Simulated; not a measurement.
# OB2ErNi2, PBE: a self-consistent calculation at fixed positions

Program: an electronic-structure code (development build), plane waves with its own PAW datasets. The cell is a known structure type with other elements put in, then strained and with its atoms displaced. It was generated, and needn't be a real material.

## Input

Lengths are in Å, energies in eV and positions fractional. Keys for the starting density, mixing and convergence are left out.

```yaml
crystal:
  lattice:
    - [-0.057591, 3.510116, -0.021497]
    - [3.509628, -0.057591, 0.045747]
    - [1.658651, 1.75792, -5.013213]
  atoms:
    - { symbol: O, position: [0.061044, 0.01742, 0.972088] }
    - { symbol: B, position: [0.125453, 0.139088, 0.725003] }
    - { symbol: B, position: [0.881634, 0.865362, 0.27754] }
    - { symbol: Er, position: [0.494748, 0.510315, 0.966364] }
    - { symbol: Ni, position: [0.756179, 0.23078, 0.50293] }
    - { symbol: Ni, position: [0.271848, 0.757014, 0.503057] }
kpoints:
  mp_grid: { grid: [5, 5, 4], shift: [0.0, 0.5, 0.5] }
magnetization:
  spin_polarized: false
scf:
  occupations: { method: fermi_dirac }
  lower_state_search: "off"
hamiltonian:
  pseudopotentials: { kind: paw }
  xc: pbe
basis:
  ecutwfc: 420
```

## Result

- Free energy: -24647.0359 eV per cell, -4107.8393 eV per atom (its zero depends on the PAW datasets)
- Energy extrapolated to zero smearing: -24646.7738 eV per cell
- Valence electrons: 70
- k-points at the start of the run: 50
- Spin: not polarised

Electrons near each atom are the smooth valence density's integral over a sphere (radii in Å: O 0.95, B 1.15, Er 1.40, Ni 1.38). The spheres may overlap, only waves up to 11 Å⁻¹ are summed, and the values aren't ionic charges.

| Atom | Electrons |
|---|---|
| O 1 | 6.10 |
| B 2 | 4.45 |
| B 3 | 3.29 |
| Er 4 | 20.21 |
| Ni 5 | 18.32 |
| Ni 6 | 18.31 |

Long-wave Fourier components of the smooth valence density, as its integral over the cell times exp(-iG·r), in electrons:

| h k l | d, Å | Re | Im |
|---|---|---|---|
| 0 0 1 | 5.024 | -9.86 | 5.43 |
| 0 1 0 | 3.339 | -6.58 | 0.54 |
| 1 0 1 | 3.325 | -7.45 | -4.92 |
| 1 0 0 | 3.300 | -10.4 | -2.20 |
| 0 1 1 | 3.285 | -11.1 | -2.03 |
| 1 -1 0 | 2.522 | -6.02 | 3.35 |
| 0 0 2 | 2.512 | 37.8 | 5.67 |
| 0 1 -1 | 2.454 | -12.1 | 2.20 |
| 1 1 1 | 2.441 | -6.26 | 2.64 |
| 1 0 2 | 2.437 | -10.3 | -5.39 |
| 1 0 -1 | 2.409 | -9.31 | 0.06 |
| 0 1 2 | 2.391 | -7.43 | -3.31 |
| 1 -1 1 | 2.279 | 37.1 | -0.06 |
| 1 -1 -1 | 2.230 | 37.0 | -5.32 |

This state isn't known to be the ground state.
